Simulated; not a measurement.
# NdC3N3, PBE: a self-consistent calculation at fixed positions

Program: an electronic-structure code (development build), plane waves with its own PAW datasets. The system is an isolated atom, molecule or cluster in a periodic box.

## Input

Lengths are in Å, energies in eV and positions fractional. Keys for the starting density, mixing and convergence are left out.

```yaml
crystal:
  lattice:
    - [12.015634, 0.0, 0.0]
    - [0.0, 12.838401, 0.0]
    - [0.0, 0.0, 12.943697]
  atoms:
    - { symbol: Nd, position: [0.585281929, 0.570894817, 0.552247606] }
    - { symbol: C, position: [0.652592896, 0.384260359, 0.509741923] }
    - { symbol: "N", position: [0.678692091, 0.300716452, 0.490168483] }
    - { symbol: C, position: [0.404688724, 0.55157861, 0.657133094] }
    - { symbol: "N", position: [0.321307909, 0.547182428, 0.701729863] }
    - { symbol: C, position: [0.535630366, 0.657448527, 0.377723036] }
    - { symbol: "N", position: [0.514087493, 0.699283548, 0.298270137] }
kpoints:
  mp_grid: { grid: [1, 1, 1], shift: [0.0, 0.0, 0.0] }
magnetization:
  spin_polarized: false
scf:
  occupations: { method: gaussian, width: 0.105 }
  lower_state_search: "off"
hamiltonian:
  pseudopotentials: { kind: paw }
  xc: pbe
basis:
  ecutwfc: 420
```

## Result

- Free energy: -9229.3986 eV per cell, -1318.4855 eV per atom (its zero depends on the PAW datasets)
- Energy extrapolated to zero smearing: -9229.3057 eV per cell
- Valence electrons: 41
- k-points at the start of the run: 1
- Spin: not polarised

Electrons near each atom are the smooth valence density's integral over a sphere (radii in Å: Nd 1.40, C 1.06, N 1.02). The spheres may overlap, only waves up to 11 Å⁻¹ are summed, and the values aren't ionic charges.

| Atom | Electrons |
|---|---|
| Nd 1 | 11.33 |
| C 2 | 4.64 |
| N 3 | 5.24 |
| C 4 | 4.60 |
| N 5 | 5.21 |
| C 6 | 4.47 |
| N 7 | 5.12 |

Long-wave Fourier components of the smooth valence density, as its integral over the cell times exp(-iG·r), in electrons:

| h k l | d, Å | Re | Im |
|---|---|---|---|
| 0 0 1 | 12.944 | -28.9 | 4.39 |
| 0 1 0 | 12.838 | -28.2 | 8.68 |
| 1 0 0 | 12.016 | -29.5 | 8.52 |
| 0 1 1 | 9.115 | 22.6 | -10.5 |
| 0 1 -1 | 9.115 | 17.4 | 5.83 |
| 1 0 1 | 8.806 | 25.9 | -12.1 |
| 1 0 -1 | 8.806 | 15.2 | -10.9 |
| 1 1 0 | 8.773 | 24.9 | -13.7 |
| 1 -1 0 | 8.773 | 15.4 | 6.92 |
| 1 1 1 | 7.262 | -26.8 | 17.6 |
| 1 1 -1 | 7.262 | -10.6 | 5.24 |
| 1 -1 1 | 7.262 | -11.4 | 4.40 |
| 1 -1 -1 | 7.262 | -10.0 | -0.89 |
| 0 0 2 | 6.472 | 7.98 | -6.21 |

This state isn't known to be the ground state.
